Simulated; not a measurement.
# Th6Ge4, r2SCAN: a self-consistent calculation at fixed positions

Program: an electronic-structure code (development build), plane waves with its own PAW datasets. The cell is a known structure type with other elements put in, at an estimated volume, with no exact symmetry. It was generated, and needn't be a real material.

## Input

Lengths are in Å, energies in eV and positions fractional. Keys for the starting density, mixing and convergence are left out.

```yaml
crystal:
  lattice:
    - [7.95550779, 0.01389455, 0.05097326]
    - [0.01389455, 7.82898536, -0.01433121]
    - [0.02688785, -0.0075599, 4.31373982]
  atoms:
    - { symbol: Th, position: [0.00537, 0.998524, 0.009307] }
    - { symbol: Th, position: [0.519522, 0.464411, 0.993087] }
    - { symbol: Th, position: [0.173367, 0.685564, 0.519163] }
    - { symbol: Th, position: [0.326636, 0.179785, 0.460993] }
    - { symbol: Th, position: [0.803751, 0.288426, 0.522568] }
    - { symbol: Th, position: [0.672828, 0.797802, 0.562764] }
    - { symbol: Ge, position: [0.378397, 0.923452, 0.976832] }
    - { symbol: Ge, position: [0.09822, 0.376446, 0.007119] }
    - { symbol: Ge, position: [0.620148, 0.109271, 0.020742] }
    - { symbol: Ge, position: [0.900566, 0.627939, 0.975248] }
kpoints:
  mp_grid: { grid: [3, 3, 4], shift: [0.0, 0.5, 0.5] }
magnetization:
  spin_polarized: false
scf:
  occupations: { method: fermi_dirac }
  lower_state_search: "off"
hamiltonian:
  pseudopotentials: { kind: paw }
  xc: r2scan
basis:
  ecutwfc: 500
```

## Result

- Free energy: -96684.7027 eV per cell, -9668.4703 eV per atom (its zero depends on the PAW datasets)
- Energy extrapolated to zero smearing: -96684.5700 eV per cell
- Valence electrons: 128
- k-points at the start of the run: 18
- Spin: not polarised

Electrons near each atom are the smooth valence density's integral over a sphere (radii in Å: Th 1.40, Ge 1.40). The spheres may overlap, only waves up to 11 Å⁻¹ are summed, and the values aren't ionic charges.

| Atom | Electrons |
|---|---|
| Th 1 | 8.63 |
| Th 2 | 8.62 |
| Th 3 | 8.49 |
| Th 4 | 8.58 |
| Th 5 | 8.57 |
| Th 6 | 8.51 |
| Ge 7 | 13.24 |
| Ge 8 | 13.10 |
| Ge 9 | 13.33 |
| Ge 10 | 13.20 |

Long-wave Fourier components of the smooth valence density, as its integral over the cell times exp(-iG·r), in electrons:

| h k l | d, Å | Re | Im |
|---|---|---|---|
| 1 0 0 | 7.955 | 1.04 | 1.47 |
| 0 1 0 | 7.829 | 4.48 | -4.18 |
| 1 1 0 | 5.590 | -17.5 | 2.16 |
| 1 -1 0 | 5.570 | -17.6 | -6.57 |
| 0 0 1 | 4.314 | 33.3 | 4.09 |
| 2 0 0 | 3.978 | 5.26 | -2.99 |
| 0 2 0 | 3.914 | 1.61 | -1.81 |
| 1 0 1 | 3.812 | -0.07 | 0.86 |
| 0 1 -1 | 3.784 | 8.92 | -1.14 |
| 0 1 1 | 3.772 | -3.82 | -4.17 |
| 1 0 -1 | 3.772 | 5.14 | -0.14 |
| 2 1 0 | 3.551 | -15.2 | 3.57 |
| 2 -1 0 | 3.541 | 7.90 | 3.97 |
| 1 2 0 | 3.517 | 8.68 | -5.95 |

This state isn't known to be the ground state.
